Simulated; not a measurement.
# BaTiO3, a composed functional: a self-consistent calculation at fixed positions

Program: an electronic-structure code (development build), plane waves with its own PAW datasets. The cell matches entry 9014074 of the Crystallography Open Database, at 0.974 times its volume per atom.

## Input

Lengths are in Å, energies in eV and positions fractional. Keys for the starting density, mixing and convergence are left out.

```yaml
crystal:
  lattice:
    - [3.96977385, 0.0, 0.0]
    - [0.01004266, 3.96976394, 0.0]
    - [0.01004266, 0.01002283, 3.96974411]
  atoms:
    - { symbol: Ba, position: [0.0, 0.0, 0.0] }
    - { symbol: Ti, position: [0.487, 0.487, 0.487], spin: 1.0 }
    - { symbol: O, position: [0.5092, 0.5092, 0.0189] }
    - { symbol: O, position: [0.0189, 0.5092, 0.5092] }
    - { symbol: O, position: [0.5092, 0.0189, 0.5092] }
kpoints:
  mp_grid: { grid: [3, 3, 3], shift: [0, 0, 0] }
magnetization:
  spin_polarized: true
scf:
  occupations: { method: fermi_dirac }
hamiltonian:
  pseudopotentials: { kind: paw }
  xc: { exchange: pbe, correlation: pbe, exx: { coeff: 0.395 } }
basis:
  ecutwfc: 420
```

## Result

The hybrid ran on the mesh above. Its free energy and density were then corrected to a 5×5×5 mesh, by adding the change that a PBE run showed between the two meshes.

- Free energy: -10165.2094 eV per cell, -2033.0419 eV per atom (its zero depends on the PAW datasets)
- Valence electrons: 40
- k-points at the start of the run: 6
- Spin: collinear, with every site's spin moment under 0.01 μB

Electrons near each atom are the smooth valence density's integral over a sphere (radii in Å: Ba 1.40, Ti 1.40, O 0.95). The spheres may overlap, only waves up to 11 Å⁻¹ are summed, and the values aren't ionic charges.

| Atom | Electrons |
|---|---|
| Ba 1 | 7.43 |
| Ti 2 | 11.93 |
| O 3 | 5.80 |
| O 4 | 5.80 |
| O 5 | 5.80 |

Long-wave Fourier components of the smooth valence density, as its integral over the cell times exp(-iG·r), in electrons:

| h k l | d, Å | Re | Im |
|---|---|---|---|
| 0 0 1 | 3.970 | -8.46 | -0.73 |
| 0 1 0 | 3.970 | -8.46 | -0.73 |
| 1 0 0 | 3.970 | -8.46 | -0.73 |
| 1 1 0 | 2.811 | 5.34 | 2.18 |
| 0 1 1 | 2.811 | 5.34 | 2.18 |
| 1 0 1 | 2.811 | 5.34 | 2.18 |
| 0 1 -1 | 2.804 | 5.31 | 0.00 |
| 1 0 -1 | 2.804 | 5.31 | 0.00 |
| 1 -1 0 | 2.804 | 5.31 | 0.00 |
| 1 1 1 | 2.298 | 7.01 | -3.95 |
| 1 1 -1 | 2.290 | 7.09 | -1.32 |
| 1 -1 1 | 2.290 | 7.09 | -1.32 |
| 1 -1 -1 | 2.290 | 7.09 | 1.32 |
| 0 0 2 | 1.985 | 14.4 | -0.69 |

This state isn't known to be the ground state.
